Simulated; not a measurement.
# Ga2Cd2Ca2, PBE: a self-consistent calculation at fixed positions

Program: an electronic-structure code (development build), plane waves with its own PAW datasets. The cell is a known structure type with other elements put in, at an estimated volume. It was generated, and needn't be a real material.

## Input

Lengths are in Å, energies in eV and positions fractional. Keys for the starting density, mixing and convergence are left out.

```yaml
crystal:
  lattice:
    - [4.50919, 0.0, 0.0]
    - [0.0, 4.50919, 0.0]
    - [0.0, 0.0, 7.70285]
  atoms:
    - { symbol: Ga, position: [0.25, 0.25, 0.7118] }
    - { symbol: Ga, position: [0.75, 0.75, 0.2882] }
    - { symbol: Cd, position: [0.75, 0.25, 0.5] }
    - { symbol: Cd, position: [0.25, 0.75, 0.5] }
    - { symbol: Ca, position: [0.25, 0.25, 0.1636] }
    - { symbol: Ca, position: [0.75, 0.75, 0.8364] }
kpoints:
  mp_grid: { grid: [4, 4, 3], shift: [0.5, 0.5, 0.0] }
magnetization:
  spin_polarized: false
scf:
  occupations: { method: fermi_dirac }
  lower_state_search: "off"
hamiltonian:
  pseudopotentials: { kind: paw }
  xc: pbe
basis:
  ecutwfc: 420
```

## Result

- Free energy: -27710.6744 eV per cell, -4618.4457 eV per atom (its zero depends on the PAW datasets)
- Energy extrapolated to zero smearing: -27710.6083 eV per cell
- Valence electrons: 86
- k-points at the start of the run: 6
- Spin: not polarised

Electrons near each atom are the smooth valence density's integral over a sphere (radii in Å: Ga 1.40, Cd 1.40, Ca 1.40). The spheres may overlap, only waves up to 11 Å⁻¹ are summed, and the values aren't ionic charges.

| Atom | Electrons |
|---|---|
| Ga 1 | 11.94 |
| Ga 2 | 11.94 |
| Cd 3 | 18.82 |
| Cd 4 | 18.82 |
| Ca 5 | 8.34 |
| Ca 6 | 8.34 |

Long-wave Fourier components of the smooth valence density, as its integral over the cell times exp(-iG·r), in electrons:

| h k l | d, Å | Re | Im |
|---|---|---|---|
| 0 0 1 | 7.703 | -34.0 | 0.00 |
| 0 1 1 | 3.892 | 8.57 | 0.00 |
| 0 1 -1 | 3.892 | -8.57 | 0.00 |
| 1 0 1 | 3.892 | 8.57 | 0.00 |
| 1 0 -1 | 3.892 | -8.57 | 0.00 |
| 0 0 2 | 3.851 | 6.43 | 0.00 |
| 1 1 0 | 3.188 | -2.44 | 0.00 |
| 1 -1 0 | 3.188 | 2.44 | 0.00 |
| 1 1 1 | 2.946 | -28.0 | 0.00 |
| 1 1 -1 | 2.946 | -28.0 | 0.00 |
| 1 -1 1 | 2.946 | 28.0 | 0.00 |
| 1 -1 -1 | 2.946 | 28.0 | 0.00 |
| 0 1 2 | 2.929 | -17.8 | 0.00 |
| 0 1 -2 | 2.929 | 17.8 | 0.00 |

This state isn't known to be the ground state.
